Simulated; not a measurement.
# Eu2Zn2Ag2, r2SCAN: a self-consistent calculation at fixed positions

Program: an electronic-structure code (development build), plane waves with its own PAW datasets. The cell is a known structure type with other elements put in, then strained and with its atoms displaced. It was generated, and needn't be a real material.

## Input

Lengths are in Å, energies in eV and positions fractional. Keys for the starting density, mixing and convergence are left out.

```yaml
crystal:
  lattice:
    - [4.579082, -0.096233, 0.05101]
    - [-2.372881, 4.01484, -0.043538]
    - [0.083588, -0.034122, 7.68962]
  atoms:
    - { symbol: Eu, position: [0.012266, 0.003257, 0.248197] }
    - { symbol: Eu, position: [0.001982, 0.996354, 0.747147] }
    - { symbol: Zn, position: [0.316939, 0.641566, 0.052969] }
    - { symbol: Zn, position: [0.659004, 0.325759, 0.553409] }
    - { symbol: Ag, position: [0.327449, 0.669722, 0.463502] }
    - { symbol: Ag, position: [0.666274, 0.335705, 0.973451] }
kpoints:
  mp_grid: { grid: [5, 5, 3], shift: [0.0, 0.5, 0.0] }
magnetization:
  spin_polarized: false
scf:
  occupations: { method: fermi_dirac }
  lower_state_search: standard
hamiltonian:
  pseudopotentials: { kind: paw }
  xc: r2scan
basis:
  ecutwfc: 500
```

## Result

- Free energy: -39406.2303 eV per cell, -6567.7050 eV per atom (its zero depends on the PAW datasets)
- Energy extrapolated to zero smearing: -39406.0642 eV per cell
- Valence electrons: 96
- k-points at the start of the run: 38
- Spin: not polarised

Electrons near each atom are the smooth valence density's integral over a sphere (radii in Å: Eu 1.40, Zn 1.40, Ag 1.40). The spheres may overlap, only waves up to 11 Å⁻¹ are summed, and the values aren't ionic charges.

| Atom | Electrons |
|---|---|
| Eu 1 | 14.68 |
| Eu 2 | 14.68 |
| Zn 3 | 11.27 |
| Zn 4 | 11.25 |
| Ag 5 | 18.15 |
| Ag 6 | 18.15 |

Long-wave Fourier components of the smooth valence density, as its integral over the cell times exp(-iG·r), in electrons:

| h k l | d, Å | Re | Im |
|---|---|---|---|
| 0 0 1 | 7.688 | 0.13 | -1.06 |
| 1 -1 0 | 4.037 | -0.95 | -1.43 |
| 0 1 0 | 3.964 | -1.78 | -0.81 |
| 1 0 0 | 3.893 | -0.16 | -2.04 |
| 0 0 2 | 3.844 | 18.9 | -1.23 |
| 1 -1 1 | 3.609 | 11.0 | -7.94 |
| 1 -1 -1 | 3.540 | -8.70 | -8.77 |
| 0 1 -1 | 3.535 | -11.4 | -10.3 |
| 0 1 1 | 3.511 | 7.28 | -8.54 |
| 1 0 1 | 3.493 | -10.3 | 8.71 |
| 1 0 -1 | 3.453 | 11.2 | 8.76 |
| 1 -1 2 | 2.817 | -36.4 | -0.46 |
| 0 1 -2 | 2.771 | -33.7 | -1.40 |
| 1 0 2 | 2.755 | -33.3 | 0.42 |

This state isn't known to be the ground state.
